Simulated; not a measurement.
# Li2H2I2, Hartree-Fock: a self-consistent calculation at fixed positions

Program: an electronic-structure code (development build), plane waves with its own PAW datasets. The cell is a known structure type with other elements put in, at an estimated volume. It was generated, and needn't be a real material.

## Input

Lengths are in Å, energies in eV and positions fractional. Keys for the starting density, mixing and convergence are left out.

```yaml
crystal:
  lattice:
    - [3.845105, 0.0, 0.0]
    - [0.0, 3.845105, 0.0]
    - [0.0, 0.0, 8.444875]
  atoms:
    - { symbol: Li, position: [0.0, 0.5, 0.16] }
    - { symbol: Li, position: [0.5, 0.0, 0.84] }
    - { symbol: H, position: [0.0, 0.0, 0.0] }
    - { symbol: H, position: [0.5, 0.5, 0.0] }
    - { symbol: I, position: [0.0, 0.5, 0.675] }
    - { symbol: I, position: [0.5, 0.0, 0.325] }
kpoints:
  mp_grid: { grid: [3, 3, 2], shift: [0, 0, 0] }
magnetization:
  spin_polarized: false
scf:
  occupations: { method: methfessel_paxton, width: 0.0125 }
hamiltonian:
  pseudopotentials: { kind: paw }
  xc: hf
basis:
  ecutwfc: 420
```

## Result

The hybrid ran on the mesh above. Its free energy and density were then corrected to a 5×5×2 mesh, by adding the change that a PBE run showed between the two meshes.

- Free energy: -15334.6360 eV per cell, -2555.7727 eV per atom (its zero depends on the PAW datasets)
- Valence electrons: 42
- k-points at the start of the run: 6
- Spin: not polarised

Electrons near each atom are the smooth valence density's integral over a sphere (radii in Å: Li 1.40, H 0.66, I 1.40). The spheres may overlap, only waves up to 11 Å⁻¹ are summed, and the values aren't ionic charges.

| Atom | Electrons |
|---|---|
| Li 1 | 2.39 |
| Li 2 | 2.39 |
| H 3 | 0.48 |
| H 4 | 0.48 |
| I 5 | 15.01 |
| I 6 | 15.01 |

Long-wave Fourier components of the smooth valence density, as its integral over the cell times exp(-iG·r), in electrons:

| h k l | d, Å | Re | Im |
|---|---|---|---|
| 0 0 1 | 8.445 | -9.54 | 0.00 |
| 0 0 2 | 4.222 | -15.1 | 0.00 |
| 0 1 1 | 3.499 | 0.00 | -17.1 |
| 0 1 -1 | 3.499 | 0.00 | 17.1 |
| 1 0 1 | 3.499 | 0.00 | 17.1 |
| 1 0 -1 | 3.499 | 0.00 | -17.1 |
| 0 1 2 | 2.843 | 0.00 | 18.6 |
| 0 1 -2 | 2.843 | 0.00 | -18.6 |
| 1 0 2 | 2.843 | 0.00 | -18.6 |
| 1 0 -2 | 2.843 | 0.00 | 18.6 |
| 0 0 3 | 2.815 | 16.4 | 0.00 |
| 1 1 0 | 2.719 | -20.6 | 0.00 |
| 1 -1 0 | 2.719 | -20.6 | 0.00 |
| 1 1 1 | 2.588 | 7.20 | 0.00 |

This state isn't known to be the ground state.
